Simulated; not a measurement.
# Bi2VF4Lu, r2SCAN: a self-consistent calculation at fixed positions

Program: an electronic-structure code (development build), plane waves with its own PAW datasets. The cell is a known structure type with other elements put in, then strained and with its atoms displaced. It was generated, and needn't be a real material.

## Input

Lengths are in Å, energies in eV and positions fractional. Keys for the starting density, mixing and convergence are left out.

```yaml
crystal:
  lattice:
    - [3.747283, -0.046772, 0.026277]
    - [-0.046772, 3.673337, -0.060773]
    - [0.064782, -0.149825, 9.535584]
  atoms:
    - { symbol: Bi, position: [0.491383, 0.503797, 0.745378] }
    - { symbol: Bi, position: [0.50398, 0.491536, 0.255283] }
    - { symbol: V, position: [0.993239, 0.002809, 0.495731] }
    - { symbol: F, position: [0.4973, 0.024401, 0.85983] }
    - { symbol: F, position: [0.996496, 0.499154, 0.867103] }
    - { symbol: F, position: [0.503976, 0.007003, 0.137896] }
    - { symbol: F, position: [0.983911, 0.51747, 0.137678] }
    - { symbol: Lu, position: [0.984822, 0.011081, 0.996021] }
kpoints:
  mp_grid: { grid: [5, 5, 2], shift: [0.5, 0.5, 0.0] }
magnetization:
  spin_polarized: true
scf:
  occupations: { method: fermi_dirac }
hamiltonian:
  pseudopotentials: { kind: paw }
  xc: r2scan
basis:
  ecutwfc: 500
```

## Result

- Free energy: -45718.1723 eV per cell, -5714.7715 eV per atom (its zero depends on the PAW datasets)
- Energy extrapolated to zero smearing: -45718.1178 eV per cell
- Valence electrons: 96
- k-points at the start of the run: 26
- Spin: collinear
- Total spin moment of the cell: about 3.4 μB

Electrons near each atom are the smooth valence density's integral over a sphere (radii in Å: Bi 1.40, V 1.40, F 0.96, Lu 1.40). The spheres may overlap, only waves up to 11 Å⁻¹ are summed, and the values aren't ionic charges. The spin moments are the program's own, from other spheres that don't overlap.

| Atom | Electrons | Spin moment, μB |
|---|---|---|
| Bi 1 | 12.97 | 0.00 |
| Bi 2 | 12.99 | 0.01 |
| V 3 | 11.57 | 3.28 |
| F 4 | 6.89 | -0.01 |
| F 5 | 6.89 | -0.02 |
| F 6 | 6.88 | -0.01 |
| F 7 | 6.87 | -0.01 |
| Lu 8 | 23.01 | -0.03 |

Long-wave Fourier components of the smooth valence density, as its integral over the cell times exp(-iG·r), in electrons:

| h k l | d, Å | Re | Im |
|---|---|---|---|
| 0 0 1 | 9.531 | 28.1 | 0.19 |
| 0 0 2 | 4.766 | 5.26 | 1.72 |
| 1 0 0 | 3.746 | 9.26 | 2.73 |
| 0 1 0 | 3.671 | 9.26 | -2.29 |
| 1 0 1 | 3.502 | 11.2 | 1.96 |
| 1 0 -1 | 3.471 | 8.75 | 1.78 |
| 0 1 -1 | 3.463 | 9.22 | -1.70 |
| 0 1 1 | 3.390 | 9.78 | -1.11 |
| 0 0 3 | 3.177 | -7.80 | 0.84 |
| 1 0 2 | 2.964 | 41.6 | 3.43 |
| 0 1 -2 | 2.954 | 38.8 | -2.10 |
| 1 0 -2 | 2.926 | 40.2 | 0.80 |
| 0 1 2 | 2.864 | 40.4 | 0.04 |
| 1 -1 0 | 2.655 | 16.9 | 1.02 |

This state isn't known to be the ground state.
